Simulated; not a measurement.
# YCo2Ge2, PBE: a self-consistent calculation at fixed positions

Program: an electronic-structure code (development build), plane waves with its own PAW datasets. The cell is a known structure type with other elements put in, at an estimated volume. It was generated, and needn't be a real material.

## Input

Lengths are in Å, energies in eV and positions fractional. Keys for the starting density, mixing and convergence are left out.

```yaml
crystal:
  lattice:
    - [0.0, 4.11695, 0.0]
    - [4.11695, 0.0, 0.0]
    - [2.058475, 2.058475, -4.792714]
  atoms:
    - { symbol: "Y", position: [0.0, 0.0, 0.0] }
    - { symbol: Co, position: [0.75, 0.25, 0.5] }
    - { symbol: Co, position: [0.25, 0.75, 0.5] }
    - { symbol: Ge, position: [0.371, 0.371, 0.258] }
    - { symbol: Ge, position: [0.629, 0.629, 0.742] }
kpoints:
  mp_grid: { grid: [5, 5, 4], shift: [0.5, 0.5, 0.5] }
magnetization:
  spin_polarized: false
scf:
  occupations: { method: fermi_dirac }
  lower_state_search: "off"
hamiltonian:
  pseudopotentials: { kind: paw }
  xc: pbe
basis:
  ecutwfc: 420
```

## Result

- Free energy: -22693.9067 eV per cell, -4538.7813 eV per atom (its zero depends on the PAW datasets)
- Energy extrapolated to zero smearing: -22693.8339 eV per cell
- Valence electrons: 73
- k-points at the start of the run: 30
- Spin: not polarised

Electrons near each atom are the smooth valence density's integral over a sphere (radii in Å: Y 1.40, Co 1.39, Ge 1.40). The spheres may overlap, only waves up to 11 Å⁻¹ are summed, and the values aren't ionic charges.

| Atom | Electrons |
|---|---|
| Y 1 | 8.99 |
| Co 2 | 16.81 |
| Co 3 | 16.81 |
| Ge 4 | 13.35 |
| Ge 5 | 13.35 |

Long-wave Fourier components of the smooth valence density, as its integral over the cell times exp(-iG·r), in electrons:

| h k l | d, Å | Re | Im |
|---|---|---|---|
| 0 0 1 | 4.793 | -23.3 | 0.00 |
| 0 1 0 | 3.783 | -8.39 | 0.00 |
| 0 1 1 | 3.783 | -8.39 | 0.00 |
| 1 0 0 | 3.783 | -8.39 | 0.00 |
| 1 0 1 | 3.783 | -8.39 | 0.00 |
| 1 1 1 | 2.911 | -0.86 | 0.00 |
| 1 -1 0 | 2.911 | -0.86 | 0.00 |
| 0 1 2 | 2.524 | 17.3 | 0.00 |
| 0 1 -1 | 2.524 | 17.3 | 0.00 |
| 1 0 2 | 2.524 | 17.3 | 0.00 |
| 1 0 -1 | 2.524 | 17.3 | 0.00 |
| 1 1 0 | 2.488 | 25.8 | 0.00 |
| 1 1 2 | 2.488 | 25.8 | 0.00 |
| 1 -1 1 | 2.488 | 25.8 | 0.00 |

This state isn't known to be the ground state.
